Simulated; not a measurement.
# C2O2AsBH8, r2SCAN: a self-consistent calculation at fixed positions

Program: an electronic-structure code (development build), plane waves with its own PAW datasets. The system is an isolated atom, molecule or cluster in a periodic box.

## Input

Lengths are in Å, energies in eV and positions fractional. Keys for the starting density, mixing and convergence are left out.

```yaml
crystal:
  lattice:
    - [16.525114, 0.0, 0.0]
    - [0.0, 17.088212, 0.0]
    - [0.0, 0.0, 15.104372]
  atoms:
    - { symbol: C, position: [0.610958905, 0.605925553, 0.499423906] }
    - { symbol: O, position: [0.547270375, 0.61855098, 0.56165578] }
    - { symbol: C, position: [0.497495904, 0.546312545, 0.561741489] }
    - { symbol: O, position: [0.447944234, 0.547566027, 0.480558145] }
    - { symbol: As, position: [0.388292477, 0.464496543, 0.480376962] }
    - { symbol: B, position: [0.473100513, 0.385332175, 0.444645741] }
    - { symbol: H, position: [0.64756346, 0.659177098, 0.503041115] }
    - { symbol: H, position: [0.644493466, 0.55638606, 0.51135459] }
    - { symbol: H, position: [0.583779145, 0.600163694, 0.436201863] }
    - { symbol: H, position: [0.53446479, 0.498979481, 0.559564684] }
    - { symbol: H, position: [0.457699829, 0.545799652, 0.614412701] }
    - { symbol: H, position: [0.35243654, 0.474695866, 0.387489828] }
    - { symbol: H, position: [0.535325511, 0.383228694, 0.479637622] }
    - { symbol: H, position: [0.463458455, 0.340822902, 0.385587299] }
kpoints:
  mp_grid: { grid: [1, 1, 1], shift: [0.0, 0.0, 0.0] }
magnetization:
  spin_polarized: false
scf:
  occupations: { method: fermi_dirac, width: 0.0243 }
  lower_state_search: "off"
hamiltonian:
  pseudopotentials: { kind: paw }
  xc: r2scan
basis:
  ecutwfc: 500
```

## Result

- Free energy: -6785.5613 eV per cell, -484.6830 eV per atom (its zero depends on the PAW datasets)
- Energy extrapolated to zero smearing: -6785.5613 eV per cell
- Valence electrons: 46
- k-points at the start of the run: 1
- Spin: not polarised

Electrons near each atom are the smooth valence density's integral over a sphere (radii in Å: C 1.06, O 0.95, As 1.40, B 1.15, H 0.66). The spheres may overlap, only waves up to 11 Å⁻¹ are summed, and the values aren't ionic charges.

| Atom | Electrons |
|---|---|
| C 1 | 4.86 |
| O 2 | 5.90 |
| C 3 | 4.81 |
| O 4 | 5.89 |
| As 5 | 14.90 |
| B 6 | 3.11 |
| H 7 | 0.88 |
| H 8 | 0.97 |
| H 9 | 0.93 |
| H 10 | 1.00 |
| H 11 | 0.97 |
| H 12 | 0.69 |
| H 13 | 0.83 |
| H 14 | 0.80 |

Long-wave Fourier components of the smooth valence density, as its integral over the cell times exp(-iG·r), in electrons:

| h k l | d, Å | Re | Im |
|---|---|---|---|
| 0 1 0 | 17.088 | -39.9 | 4.62 |
| 1 0 0 | 16.525 | -38.9 | -6.56 |
| 0 0 1 | 15.104 | -43.2 | -0.51 |
| 1 1 0 | 11.879 | 27.8 | 3.31 |
| 1 -1 0 | 11.879 | 39.3 | 11.6 |
| 0 1 1 | 11.317 | 34.1 | -3.98 |
| 0 1 -1 | 11.317 | 41.0 | -4.92 |
| 1 0 1 | 11.149 | 33.8 | 6.09 |
| 1 0 -1 | 11.149 | 39.0 | 6.33 |
| 1 1 1 | 9.337 | -20.6 | -2.84 |
| 1 1 -1 | 9.337 | -31.6 | -3.40 |
| 1 -1 1 | 9.337 | -38.0 | -11.0 |
| 1 -1 -1 | 9.337 | -36.0 | -11.0 |
| 0 2 0 | 8.544 | 25.1 | -6.78 |

This state isn't known to be the ground state.
